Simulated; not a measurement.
# CuS2, r2SCAN0: a self-consistent calculation at fixed positions

Program: an electronic-structure code (development build), plane waves with its own PAW datasets. The cell is a known structure type with other elements put in, at an estimated volume. It was generated, and needn't be a real material.

## Input

Lengths are in Å, energies in eV and positions fractional. Keys for the starting density, mixing and convergence are left out.

```yaml
crystal:
  lattice:
    - [1.56047561, 2.70282332, 0.0]
    - [-1.56047561, 2.70282332, 0.0]
    - [-1.56047561, 0.9009381, 6.03449892]
  atoms:
    - { symbol: Cu, position: [0.0, 0.0, 0.0], spin: 1.0 }
    - { symbol: S, position: [0.25, 0.5, 0.75] }
    - { symbol: S, position: [0.417, 0.166, 0.251] }
kpoints:
  mp_grid: { grid: [4, 4, 2], shift: [0, 0, 0] }
magnetization:
  spin_polarized: true
scf:
  occupations: { method: gaussian, width: 0.2326 }
hamiltonian:
  pseudopotentials: { kind: paw }
  xc: r2scan0
basis:
  ecutwfc: 500
```

## Result

The hybrid ran on the mesh above. Its free energy and density were then corrected to a 7×7×3 mesh, by adding the change that an r2SCAN run showed between the two meshes.

- Free energy: -8438.3207 eV per cell, -2812.7736 eV per atom (its zero depends on the PAW datasets)
- Valence electrons: 31
- k-points at the start of the run: 14
- Spin: collinear, with every site's spin moment under 0.01 μB

Electrons near each atom are the smooth valence density's integral over a sphere (radii in Å: Cu 1.40, S 1.32). The spheres may overlap, only waves up to 11 Å⁻¹ are summed, and the values aren't ionic charges.

| Atom | Electrons |
|---|---|
| Cu 1 | 19.00 |
| S 2 | 5.15 |
| S 3 | 5.14 |

Long-wave Fourier components of the smooth valence density, as the integral over the cell of the density times exp(-iG·r), in electrons:

| h k l | d, Å | Re | Im |
|---|---|---|---|
| 0 0 1 | 6.035 | 17.5 | 0.00 |
| 0 0 2 | 3.017 | 9.40 | 0.03 |
| 0 1 1 | 2.673 | 12.0 | -3.01 |
| 1 0 0 | 2.673 | 12.0 | -3.00 |
| 1 1 0 | 2.673 | 12.0 | 3.00 |
| 0 1 0 | 2.590 | 12.6 | -1.63 |
| 1 0 -1 | 2.590 | 12.6 | -1.63 |
| 1 1 1 | 2.590 | 12.6 | 1.63 |
| 0 1 2 | 2.321 | 13.3 | 1.16 |
| 1 0 1 | 2.321 | 13.4 | 1.16 |
| 1 1 -1 | 2.321 | 13.4 | -1.16 |
| 0 1 -1 | 2.166 | 13.0 | 1.62 |
| 1 0 -2 | 2.166 | 13.0 | 1.62 |
| 1 1 2 | 2.166 | 13.0 | -1.62 |

This state isn't known to be the ground state.
